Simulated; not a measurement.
# Zn2V4O8, r2SCAN: a self-consistent calculation at fixed positions

Program: an electronic-structure code (development build), plane waves with its own PAW datasets. The cell is a known structure type with other elements put in, at an estimated volume. It was generated, and needn't be a real material.

## Input

Lengths are in Å, energies in eV and positions fractional. Keys for the starting density, mixing and convergence are left out.

```yaml
crystal:
  lattice:
    - [0.0, 4.00716242, 4.00716242]
    - [4.00716242, 0.0, 4.00716242]
    - [4.00716242, 4.00716242, 0.0]
  atoms:
    - { symbol: Zn, position: [0.125, 0.125, 0.125] }
    - { symbol: Zn, position: [0.875, 0.875, 0.875] }
    - { symbol: V, position: [0.5, 0.5, 0.5] }
    - { symbol: V, position: [0.0, 0.5, 0.5] }
    - { symbol: V, position: [0.5, 0.5, 0.0] }
    - { symbol: V, position: [0.5, 0.0, 0.5] }
    - { symbol: O, position: [0.2639, 0.2639, 0.2639] }
    - { symbol: O, position: [0.2917, 0.7361, 0.7361] }
    - { symbol: O, position: [0.2639, 0.2639, 0.7083] }
    - { symbol: O, position: [0.7361, 0.2917, 0.7361] }
    - { symbol: O, position: [0.7083, 0.2639, 0.2639] }
    - { symbol: O, position: [0.7361, 0.7361, 0.7361] }
    - { symbol: O, position: [0.2639, 0.7083, 0.2639] }
    - { symbol: O, position: [0.7361, 0.7361, 0.2917] }
kpoints:
  mp_grid: { grid: [4, 4, 4], shift: [0.0, 0.0, 0.0] }
magnetization:
  spin_polarized: false
scf:
  occupations: { method: tetrahedron }
  lower_state_search: "off"
hamiltonian:
  pseudopotentials: { kind: paw }
  xc: r2scan
basis:
  ecutwfc: 500
```

## Result

- Free energy: -22875.7055 eV per cell, -1633.9790 eV per atom (its zero depends on the PAW datasets)
- Valence electrons: 124
- k-points at the start of the run: 8
- Spin: not polarised

Electrons near each atom are the smooth valence density's integral over a sphere (radii in Å: Zn 1.40, V 1.40, O 0.95). The spheres may overlap, only waves up to 11 Å⁻¹ are summed, and the values aren't ionic charges.

| Atom | Electrons |
|---|---|
| Zn 1 | 12.04 |
| Zn 2 | 12.04 |
| V 3 | 13.95 |
| V 4 | 13.95 |
| V 5 | 13.95 |
| V 6 | 13.95 |
| O 7 | 5.93 |
| O 8 | 5.93 |
| O 9 | 5.93 |
| O 10 | 5.93 |
| O 11 | 5.93 |
| O 12 | 5.93 |
| O 13 | 5.93 |
| O 14 | 5.93 |

Long-wave Fourier components of the smooth valence density, as its integral over the cell times exp(-iG·r), in electrons:

| h k l | d, Å | Re | Im |
|---|---|---|---|
| 0 0 1 | 4.627 | -12.3 | 0.00 |
| 0 1 0 | 4.627 | -12.3 | 0.00 |
| 1 0 0 | 4.627 | -12.3 | 0.00 |
| 1 1 1 | 4.627 | 12.3 | 0.00 |
| 0 1 -1 | 2.833 | 17.3 | 0.00 |
| 1 0 -1 | 2.833 | 17.3 | 0.00 |
| 1 1 2 | 2.833 | -17.3 | 0.00 |
| 1 2 1 | 2.833 | -17.3 | 0.00 |
| 1 -1 0 | 2.833 | 17.3 | 0.00 |
| 2 1 1 | 2.833 | -17.3 | 0.00 |
| 0 1 2 | 2.416 | -23.1 | 0.00 |
| 0 2 1 | 2.416 | -23.1 | 0.00 |
| 1 0 2 | 2.416 | -23.1 | 0.00 |
| 1 1 -1 | 2.416 | 23.1 | 0.00 |

This state isn't known to be the ground state.
